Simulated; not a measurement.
# CsCl, revPBE: a self-consistent calculation at fixed positions

Program: an electronic-structure code (development build), plane waves with its own PAW datasets. The cell is a known structure type with other elements put in, at an estimated volume. It was generated, and needn't be a real material.

## Input

Lengths are in Å, energies in eV and positions fractional. Keys for the starting density, mixing and convergence are left out.

```yaml
crystal:
  lattice:
    - [0.0, 3.331714, 3.331714]
    - [3.331714, 0.0, 3.331714]
    - [3.331714, 3.331714, 0.0]
  atoms:
    - { symbol: Cs, position: [0.0, 0.0, 0.0] }
    - { symbol: Cl, position: [0.5, 0.5, 0.5] }
kpoints:
  mp_grid: { grid: [5, 5, 5], shift: [0.0, 0.0, 0.0] }
magnetization:
  spin_polarized: false
scf:
  occupations: { method: gaussian, width: 0.2752 }
  lower_state_search: "off"
hamiltonian:
  pseudopotentials: { kind: paw }
  xc: revpbe
basis:
  ecutwfc: 420
```

## Result

- Free energy: -6763.5731 eV per cell, -3381.7866 eV per atom (its zero depends on the PAW datasets)
- Energy extrapolated to zero smearing: -6763.5731 eV per cell
- Valence electrons: 16
- k-points at the start of the run: 10
- Spin: not polarised

Electrons near each atom are the smooth valence density's integral over a sphere (radii in Å: Cs 1.40, Cl 1.28). The spheres may overlap, only waves up to 11 Å⁻¹ are summed, and the values aren't ionic charges.

| Atom | Electrons |
|---|---|
| Cs 1 | 6.73 |
| Cl 2 | 6.26 |

Long-wave Fourier components of the smooth valence density, as its integral over the cell times exp(-iG·r), in electrons:

| h k l | d, Å | Re | Im |
|---|---|---|---|
| 0 0 1 | 3.847 | -0.28 | 0.00 |
| 0 1 0 | 3.847 | -0.28 | 0.00 |
| 1 0 0 | 3.847 | -0.28 | 0.00 |
| 1 1 1 | 3.847 | -0.28 | 0.00 |
| 0 1 1 | 3.332 | 7.81 | 0.00 |
| 1 0 1 | 3.332 | 7.81 | 0.00 |
| 1 1 0 | 3.332 | 7.81 | 0.00 |
| 1 2 1 | 2.356 | 3.73 | 0.00 |
| 2 1 1 | 2.356 | 3.73 | 0.00 |
| 0 1 -1 | 2.356 | 3.73 | 0.00 |
| 1 0 -1 | 2.356 | 3.73 | 0.00 |
| 1 1 2 | 2.356 | 3.73 | 0.00 |
| 1 -1 0 | 2.356 | 3.73 | 0.00 |
| 0 1 2 | 2.009 | -0.73 | 0.00 |

This state isn't known to be the ground state.
